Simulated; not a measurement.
# Tb3Mn3SiGa2, PBE: a self-consistent calculation at fixed positions

Program: an electronic-structure code (development build), plane waves with its own PAW datasets. The cell is strained, with displaced atoms. It was generated, and needn't be a real material.

## Input

Lengths are in Å, energies in eV and positions fractional. Keys for the starting density, mixing and convergence are left out.

```yaml
crystal:
  lattice:
    - [6.763415, -0.027719, 0.158615]
    - [-3.405712, 5.97489, -0.054763]
    - [0.096984, 0.017329, 4.438949]
  atoms:
    - { symbol: Tb, position: [0.582369, 0.999228, 0.449815] }
    - { symbol: Tb, position: [0.381668, 0.418934, 0.499942] }
    - { symbol: Tb, position: [0.041983, 0.568147, 0.476768] }
    - { symbol: Mn, position: [0.218585, 0.993243, 0.019885] }
    - { symbol: Mn, position: [0.743304, 0.787051, 0.091475] }
    - { symbol: Mn, position: [0.014228, 0.268392, 0.984878] }
    - { symbol: Si, position: [0.015835, 0.063627, 0.47509] }
    - { symbol: Ga, position: [0.298224, 0.703924, 0.019061] }
    - { symbol: Ga, position: [0.643956, 0.322103, 0.060477] }
kpoints:
  mp_grid: { grid: [3, 3, 4], shift: [0.5, 0.5, 0.5] }
magnetization:
  spin_polarized: false
scf:
  occupations: { method: fermi_dirac }
  lower_state_search: "off"
hamiltonian:
  pseudopotentials: { kind: paw }
  xc: pbe
basis:
  ecutwfc: 420
```

## Result

- Free energy: -49711.9299 eV per cell, -5523.5478 eV per atom (its zero depends on the PAW datasets)
- Energy extrapolated to zero smearing: -49710.7222 eV per cell
- Valence electrons: 132
- k-points at the start of the run: 18
- Spin: not polarised

Electrons near each atom are the smooth valence density's integral over a sphere (radii in Å: Tb 1.40, Mn 1.40, Si 1.40, Ga 1.40). The spheres may overlap, only waves up to 11 Å⁻¹ are summed, and the values aren't ionic charges.

| Atom | Electrons |
|---|---|
| Tb 1 | 17.04 |
| Tb 2 | 17.07 |
| Tb 3 | 17.05 |
| Mn 4 | 14.39 |
| Mn 5 | 14.22 |
| Mn 6 | 14.40 |
| Si 7 | 3.46 |
| Ga 8 | 12.50 |
| Ga 9 | 12.10 |

Long-wave Fourier components of the smooth valence density, as its integral over the cell times exp(-iG·r), in electrons:

| h k l | d, Å | Re | Im |
|---|---|---|---|
| 0 1 0 | 5.961 | -3.45 | -1.29 |
| 1 -1 0 | 5.901 | -11.6 | 10.0 |
| 1 0 0 | 5.858 | -2.67 | -10.5 |
| 0 0 1 | 4.435 | 10.7 | -19.8 |
| 1 0 1 | 3.612 | 19.2 | 6.74 |
| 1 -1 1 | 3.607 | 6.02 | -6.23 |
| 0 1 1 | 3.573 | 20.5 | -2.38 |
| 0 1 -1 | 3.544 | 8.87 | 4.88 |
| 1 -1 -1 | 3.486 | 9.25 | -9.06 |
| 1 0 -1 | 3.465 | 2.69 | -3.65 |
| 1 -2 0 | 3.438 | 1.27 | 1.75 |
| 1 1 0 | 3.413 | -7.15 | 8.03 |
| 2 -1 0 | 3.379 | -8.12 | 6.17 |
| 0 2 0 | 2.980 | 3.73 | 10.6 |

This state isn't known to be the ground state.
